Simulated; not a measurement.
# O6Ba2FeMn, a composed functional: a self-consistent calculation at fixed positions

Program: an electronic-structure code (development build), plane waves with its own PAW datasets. The cell is a known structure type with other elements put in, then strained and with its atoms displaced. It was generated, and needn't be a real material.

## Input

Lengths are in Å, energies in eV and positions fractional. Keys for the starting density, mixing and convergence are left out.

```yaml
crystal:
  lattice:
    - [0.011415, 3.960343, 3.980208]
    - [3.998708, -0.000178, 3.991802]
    - [3.87543, 3.848659, 0.123099]
  atoms:
    - { symbol: O, position: [0.764074, 0.223904, 0.274946] }
    - { symbol: O, position: [0.248858, 0.764148, 0.257415] }
    - { symbol: O, position: [0.270235, 0.7536, 0.69783] }
    - { symbol: O, position: [0.740709, 0.230099, 0.738519] }
    - { symbol: O, position: [0.257451, 0.265233, 0.758821] }
    - { symbol: O, position: [0.715002, 0.775527, 0.231505] }
    - { symbol: Ba, position: [0.255686, 0.269003, 0.254301] }
    - { symbol: Ba, position: [0.75052, 0.738963, 0.742241] }
    - { symbol: Fe, position: [0.501768, 0.479237, 0.514211] }
    - { symbol: Mn, position: [0.012203, 0.001078, 0.980572] }
kpoints:
  mp_grid: { grid: [4, 4, 4], shift: [0.5, 0.0, 0.0] }
magnetization:
  spin_polarized: false
scf:
  occupations: { method: fermi_dirac }
  lower_state_search: "off"
hamiltonian:
  pseudopotentials: { kind: paw }
  xc: { exchange: r2scan, correlation: pbesol }
basis:
  ecutwfc: 500
```

## Result

- Free energy: -23769.8396 eV per cell, -2376.9840 eV per atom (its zero depends on the PAW datasets)
- Energy extrapolated to zero smearing: -23769.6408 eV per cell
- Valence electrons: 87
- k-points at the start of the run: 32
- Spin: not polarised

Electrons near each atom are the smooth valence density's integral over a sphere (radii in Å: O 0.95, Ba 1.40, Fe 1.40, Mn 1.40). The spheres may overlap, only waves up to 11 Å⁻¹ are summed, and the values aren't ionic charges.

| Atom | Electrons |
|---|---|
| O 1 | 5.69 |
| O 2 | 5.67 |
| O 3 | 5.71 |
| O 4 | 5.72 |
| O 5 | 5.74 |
| O 6 | 5.66 |
| Ba 7 | 7.46 |
| Ba 8 | 7.45 |
| Fe 9 | 17.11 |
| Mn 10 | 14.77 |

Long-wave Fourier components of the smooth valence density, as its integral over the cell times exp(-iG·r), in electrons:

| h k l | d, Å | Re | Im |
|---|---|---|---|
| 0 1 0 | 4.577 | 0.44 | -1.70 |
| 1 1 1 | 4.577 | -4.70 | -0.18 |
| 1 0 0 | 4.560 | -3.17 | -0.87 |
| 0 0 1 | 4.389 | -3.77 | 2.37 |
| 0 1 1 | 3.928 | 24.3 | -0.27 |
| 1 1 0 | 3.921 | 24.1 | 1.57 |
| 1 0 1 | 3.902 | 23.7 | -0.19 |
| 1 2 1 | 2.825 | 17.6 | 2.55 |
| 1 -1 0 | 2.810 | 17.7 | 1.02 |
| 2 1 1 | 2.807 | 18.5 | -2.43 |
| 1 1 2 | 2.729 | 17.8 | -0.75 |
| 1 0 -1 | 2.728 | 17.6 | 0.04 |
| 0 1 -1 | 2.727 | 16.8 | 2.10 |
| 0 2 1 | 2.403 | 2.28 | -0.55 |

This state isn't known to be the ground state.
